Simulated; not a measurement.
# O10As4P2, r2SCAN: a self-consistent calculation at fixed positions

Program: an electronic-structure code (development build), plane waves with its own PAW datasets. The cell is a known structure type with other elements put in, then strained and with its atoms displaced. It was generated, and needn't be a real material.

## Input

Lengths are in Å, energies in eV and positions fractional. Keys for the starting density, mixing and convergence are left out.

```yaml
crystal:
  lattice:
    - [4.923909, -0.026865, -0.043583]
    - [-0.630872, 5.822987, -0.010605]
    - [-2.145192, -2.133631, 5.636076]
  atoms:
    - { symbol: O, position: [0.024541, 0.936889, 0.221504] }
    - { symbol: O, position: [0.942024, 0.074088, 0.78656] }
    - { symbol: O, position: [0.223941, 0.502146, 0.947237] }
    - { symbol: O, position: [0.774161, 0.490447, 0.047161] }
    - { symbol: As, position: [0.174261, 0.633721, 0.290868] }
    - { symbol: As, position: [0.826192, 0.371758, 0.736915] }
    - { symbol: O, position: [0.914802, 0.273612, 0.429326] }
    - { symbol: O, position: [0.080471, 0.699965, 0.54998] }
    - { symbol: P, position: [0.166104, 0.174602, 0.39037] }
    - { symbol: P, position: [0.820749, 0.81281, 0.587624] }
    - { symbol: O, position: [0.280632, 0.329679, 0.28613] }
    - { symbol: O, position: [0.70591, 0.680481, 0.721902] }
    - { symbol: O, position: [0.393075, 0.176802, 0.613782] }
    - { symbol: O, position: [0.597518, 0.796749, 0.385568] }
    - { symbol: As, position: [0.547017, 0.805146, 0.006123] }
    - { symbol: As, position: [0.440658, 0.210634, 0.984655] }
kpoints:
  mp_grid: { grid: [4, 4, 3], shift: [0.5, 0.5, 0.5] }
magnetization:
  spin_polarized: false
scf:
  occupations: { method: methfessel_paxton, width: 0.0105 }
  lower_state_search: "off"
hamiltonian:
  pseudopotentials: { kind: paw }
  xc: r2scan
basis:
  ecutwfc: 500
```

## Result

- Free energy: -26649.5030 eV per cell, -1665.5939 eV per atom (its zero depends on the PAW datasets)
- Energy extrapolated to zero smearing: -26649.5030 eV per cell
- Valence electrons: 130
- k-points at the start of the run: 24
- Spin: not polarised

Electrons near each atom are the smooth valence density's integral over a sphere (radii in Å: O 0.95, As 1.40, P 1.39). The spheres may overlap, only waves up to 11 Å⁻¹ are summed, and the values aren't ionic charges.

| Atom | Electrons |
|---|---|
| O 1 | 6.14 |
| O 2 | 5.97 |
| O 3 | 5.78 |
| O 4 | 5.78 |
| As 5 | 14.95 |
| As 6 | 14.80 |
| O 7 | 6.03 |
| O 8 | 6.01 |
| P 9 | 11.81 |
| P 10 | 10.88 |
| O 11 | 6.12 |
| O 12 | 6.03 |
| O 13 | 6.05 |
| O 14 | 6.22 |
| As 15 | 13.91 |
| As 16 | 14.00 |

Long-wave Fourier components of the smooth valence density, as its integral over the cell times exp(-iG·r), in electrons:

| h k l | d, Å | Re | Im |
|---|---|---|---|
| 0 0 1 | 5.611 | 7.77 | 0.20 |
| 0 1 0 | 5.431 | -11.4 | -0.35 |
| 0 1 -1 | 4.875 | -13.7 | -2.17 |
| 1 0 0 | 4.494 | 0.98 | 0.11 |
| 1 0 -1 | 4.475 | 1.88 | 3.29 |
| 1 -1 0 | 3.958 | -4.95 | 1.99 |
| 1 1 -1 | 3.539 | -21.0 | 0.23 |
| 1 -1 -1 | 3.374 | -6.13 | 0.77 |
| 0 1 1 | 3.347 | 12.7 | -2.45 |
| 1 1 0 | 3.116 | -11.4 | -0.37 |
| 1 -1 1 | 3.111 | 12.0 | -1.40 |
| 1 0 1 | 2.980 | -40.8 | -0.30 |
| 0 1 -2 | 2.965 | 4.12 | 3.38 |
| 1 0 -2 | 2.963 | -34.9 | -3.89 |

This state isn't known to be the ground state.
